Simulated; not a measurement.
# Be4O4, r2SCAN: a self-consistent calculation at fixed positions

Program: an electronic-structure code (development build), plane waves with its own PAW datasets. The cell is strained, with displaced atoms. It was generated, and needn't be a real material.

## Input

Lengths are in Å, energies in eV and positions fractional. Keys for the starting density, mixing and convergence are left out.

```yaml
crystal:
  lattice:
    - [4.182399, 2.301894, 0.031413]
    - [-1.451712, 2.401625, -0.011767]
    - [0.035042, -0.001821, 4.332683]
  atoms:
    - { symbol: Be, position: [0.171143, 0.533188, 0.009565] }
    - { symbol: Be, position: [0.665223, 0.973171, 0.017588] }
    - { symbol: Be, position: [0.348052, 0.049553, 0.496402] }
    - { symbol: Be, position: [0.828851, 0.500301, 0.471288] }
    - { symbol: O, position: [0.151594, 0.440725, 0.382254] }
    - { symbol: O, position: [0.68301, 0.020384, 0.36639] }
    - { symbol: O, position: [0.331147, 0.020625, 0.83585] }
    - { symbol: O, position: [0.824848, 0.543896, 0.873348] }
kpoints:
  mp_grid: { grid: [4, 6, 4], shift: [0.5, 0.5, 0.0] }
magnetization:
  spin_polarized: false
scf:
  occupations: { method: fermi_dirac, width: 0.0134 }
  lower_state_search: "off"
hamiltonian:
  pseudopotentials: { kind: paw }
  xc: r2scan
basis:
  ecutwfc: 500
```

## Result

- Free energy: -2659.4901 eV per cell, -332.4363 eV per atom (its zero depends on the PAW datasets)
- Energy extrapolated to zero smearing: -2659.4901 eV per cell
- Valence electrons: 32
- k-points at the start of the run: 48
- Spin: not polarised

Electrons near each atom are the smooth valence density's integral over a sphere (radii in Å: Be 1.31, O 0.95). The spheres may overlap, only waves up to 11 Å⁻¹ are summed, and the values aren't ionic charges.

| Atom | Electrons |
|---|---|
| Be 1 | 3.51 |
| Be 2 | 4.36 |
| Be 3 | 4.68 |
| Be 4 | 4.42 |
| O 5 | 5.95 |
| O 6 | 6.01 |
| O 7 | 5.94 |
| O 8 | 5.89 |

Long-wave Fourier components of the smooth valence density, as the integral over the cell of the density times exp(-iG·r), in electrons:

| h k l | d, Å | Re | Im |
|---|---|---|---|
| 1 0 0 | 4.770 | 0.64 | 0.70 |
| 0 0 1 | 4.332 | -0.99 | 0.54 |
| 1 0 1 | 3.228 | 0.88 | -0.10 |
| 1 0 -1 | 3.186 | -1.64 | 1.72 |
| 0 1 0 | 2.804 | 0.42 | -1.53 |
| 1 -1 0 | 2.461 | -5.74 | -0.36 |
| 2 0 0 | 2.385 | -8.56 | -0.13 |
| 1 1 0 | 2.376 | -9.72 | -0.04 |
| 0 1 -1 | 2.363 | 1.14 | 1.76 |
| 0 1 1 | 2.345 | -2.16 | 2.22 |
| 0 0 2 | 2.166 | -1.23 | 13.3 |
| 1 -1 1 | 2.153 | 10.3 | -7.48 |
| 1 -1 -1 | 2.127 | -8.74 | -8.14 |
| 2 0 1 | 2.101 | -8.32 | 6.38 |

This state isn't known to be the ground state.
